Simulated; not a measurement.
# Sb4Zn2I2, LDA: a self-consistent calculation at fixed positions

Program: an electronic-structure code (development build), plane waves with its own PAW datasets. The cell is a known structure type with other elements put in, then strained and with its atoms displaced. It was generated, and needn't be a real material.

## Input

Lengths are in Å, energies in eV and positions fractional. Keys for the starting density, mixing and convergence are left out.

```yaml
crystal:
  lattice:
    - [4.387935, -0.029543, -0.00961]
    - [-0.029543, 4.45883, 0.047414]
    - [-0.023611, 0.116489, 10.988884]
  atoms:
    - { symbol: Sb, position: [0.767155, 0.166467, 0.001647] }
    - { symbol: Sb, position: [0.303841, 0.796912, 0.989071] }
    - { symbol: Zn, position: [0.752886, 0.222125, 0.498221] }
    - { symbol: Zn, position: [0.242202, 0.786525, 0.527153] }
    - { symbol: Sb, position: [0.333388, 0.246281, 0.692106] }
    - { symbol: Sb, position: [0.781587, 0.714974, 0.341442] }
    - { symbol: I, position: [0.242491, 0.224167, 0.23766] }
    - { symbol: I, position: [0.756481, 0.763187, 0.787791] }
kpoints:
  mp_grid: { grid: [4, 4, 2], shift: [0.0, 0.5, 0.5] }
magnetization:
  spin_polarized: false
scf:
  occupations: { method: gaussian, width: 0.0322 }
  lower_state_search: "off"
hamiltonian:
  pseudopotentials: { kind: paw }
  xc: lda
basis:
  ecutwfc: 420
```

## Result

- Free energy: -46544.5712 eV per cell, -5818.0714 eV per atom (its zero depends on the PAW datasets)
- Energy extrapolated to zero smearing: -46544.5698 eV per cell
- Valence electrons: 118
- k-points at the start of the run: 16
- Spin: not polarised

Electrons near each atom are the smooth valence density's integral over a sphere (radii in Å: Sb 1.40, Zn 1.40, I 1.40). The spheres may overlap, only waves up to 11 Å⁻¹ are summed, and the values aren't ionic charges.

| Atom | Electrons |
|---|---|
| Sb 1 | 13.12 |
| Sb 2 | 13.13 |
| Zn 3 | 11.08 |
| Zn 4 | 11.04 |
| Sb 5 | 13.03 |
| Sb 6 | 12.99 |
| I 7 | 15.03 |
| I 8 | 15.09 |

Long-wave Fourier components of the smooth valence density, as its integral over the cell times exp(-iG·r), in electrons:

| h k l | d, Å | Re | Im |
|---|---|---|---|
| 0 0 1 | 10.987 | -2.32 | 3.60 |
| 0 0 2 | 5.494 | 4.25 | 5.50 |
| 0 1 0 | 4.458 | 14.0 | 0.72 |
| 1 0 0 | 4.388 | -4.17 | 1.85 |
| 0 1 1 | 4.162 | -1.35 | 3.05 |
| 0 1 -1 | 4.101 | 14.1 | -0.47 |
| 1 0 -1 | 4.080 | 2.00 | 7.11 |
| 1 0 1 | 4.069 | -6.26 | -7.26 |
| 0 0 3 | 3.662 | 11.7 | 2.31 |
| 0 1 2 | 3.498 | -11.2 | 2.35 |
| 1 0 -2 | 3.435 | 23.4 | 0.09 |
| 0 1 -2 | 3.426 | 29.6 | 6.97 |
| 1 0 2 | 3.421 | -22.6 | 9.22 |
| 1 -1 0 | 3.148 | 3.88 | -4.19 |

This state isn't known to be the ground state.
